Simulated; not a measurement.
# Fe2S4H2, r2SCAN +U: a self-consistent calculation at fixed positions

Program: an electronic-structure code (development build), plane waves with its own PAW datasets. The cell is a known structure type with other elements put in, at an estimated volume. It was generated, and needn't be a real material.

## Input

Lengths are in Å, energies in eV and positions fractional. Keys for the starting density, mixing and convergence are left out.

```yaml
crystal:
  lattice:
    - [6.0730872, 0.0, 0.0]
    - [0.0, 5.45187772, 0.0]
    - [0.0, 0.0, 3.68296999]
  atoms:
    - { symbol: Fe, position: [0.0, 0.29, 0.0], spin: 4.0 }
    - { symbol: Fe, position: [0.5, 0.71, 0.5], spin: 4.0 }
    - { symbol: S, position: [0.35, 0.475, 0.0] }
    - { symbol: S, position: [0.85, 0.525, 0.5] }
    - { symbol: S, position: [0.648, 0.007, 0.0] }
    - { symbol: S, position: [0.148, 0.993, 0.5] }
    - { symbol: H, position: [0.529, 0.22, 0.0] }
    - { symbol: H, position: [0.029, 0.78, 0.5] }
kpoints:
  mp_grid: { grid: [3, 4, 5], shift: [0.5, 0.0, 0.0] }
magnetization:
  spin_polarized: true
scf:
  occupations: { method: fermi_dirac, width: 0.0427 }
hamiltonian:
  pseudopotentials: { kind: paw }
  xc: r2scan
  hubbard:
    projectors: all-electron-ortho-atomic
    sites: [{ species: Fe, l: d, u_eff: 2.4 }]
basis:
  ecutwfc: 500
```

## Result

- Free energy: -12626.8251 eV per cell, -1578.3531 eV per atom (its zero depends on the PAW datasets)
- Energy extrapolated to zero smearing: -12626.8251 eV per cell
- Valence electrons: 58
- k-points at the start of the run: 31 (the crystal's symmetry wasn't imposed)
- Spin: collinear
- Total spin moment of the cell: about 0.0 μB

Electrons near each atom are the smooth valence density's integral over a sphere (radii in Å: Fe 1.40, S 1.32, H 0.66). The spheres may overlap, only waves up to 11 Å⁻¹ are summed, and the values aren't ionic charges. The spin moments are the program's own, from other spheres that don't overlap.

| Atom | Electrons | Spin moment, μB |
|---|---|---|
| Fe 1 | 15.10 | -3.80 |
| Fe 2 | 15.10 | 3.80 |
| S 3 | 5.47 | 0.04 |
| S 4 | 5.47 | -0.04 |
| S 5 | 5.50 | 0.02 |
| S 6 | 5.50 | -0.02 |
| H 7 | 0.77 | 0.00 |
| H 8 | 0.77 | 0.00 |

Long-wave Fourier components of the smooth valence density, as its integral over the cell times exp(-iG·r), in electrons:

| h k l | d, Å | Re | Im |
|---|---|---|---|
| 0 1 0 | 5.452 | -6.51 | 0.00 |
| 1 1 0 | 4.057 | -0.40 | -22.5 |
| 1 -1 0 | 4.057 | 0.40 | 22.5 |
| 1 0 1 | 3.149 | 15.0 | 0.07 |
| 1 0 -1 | 3.149 | 15.0 | 0.07 |
| 0 1 1 | 3.052 | 0.00 | -24.2 |
| 0 1 -1 | 3.052 | 0.00 | -24.2 |
| 2 0 0 | 3.037 | 20.5 | -0.45 |
| 1 1 1 | 2.727 | -5.55 | 7.06 |
| 1 1 -1 | 2.727 | -5.55 | 7.06 |
| 1 -1 1 | 2.727 | -5.55 | 7.06 |
| 1 -1 -1 | 2.727 | -5.55 | 7.06 |
| 0 2 0 | 2.726 | -10.9 | 0.00 |
| 2 1 0 | 2.653 | -4.90 | -7.93 |

This state isn't known to be the ground state.
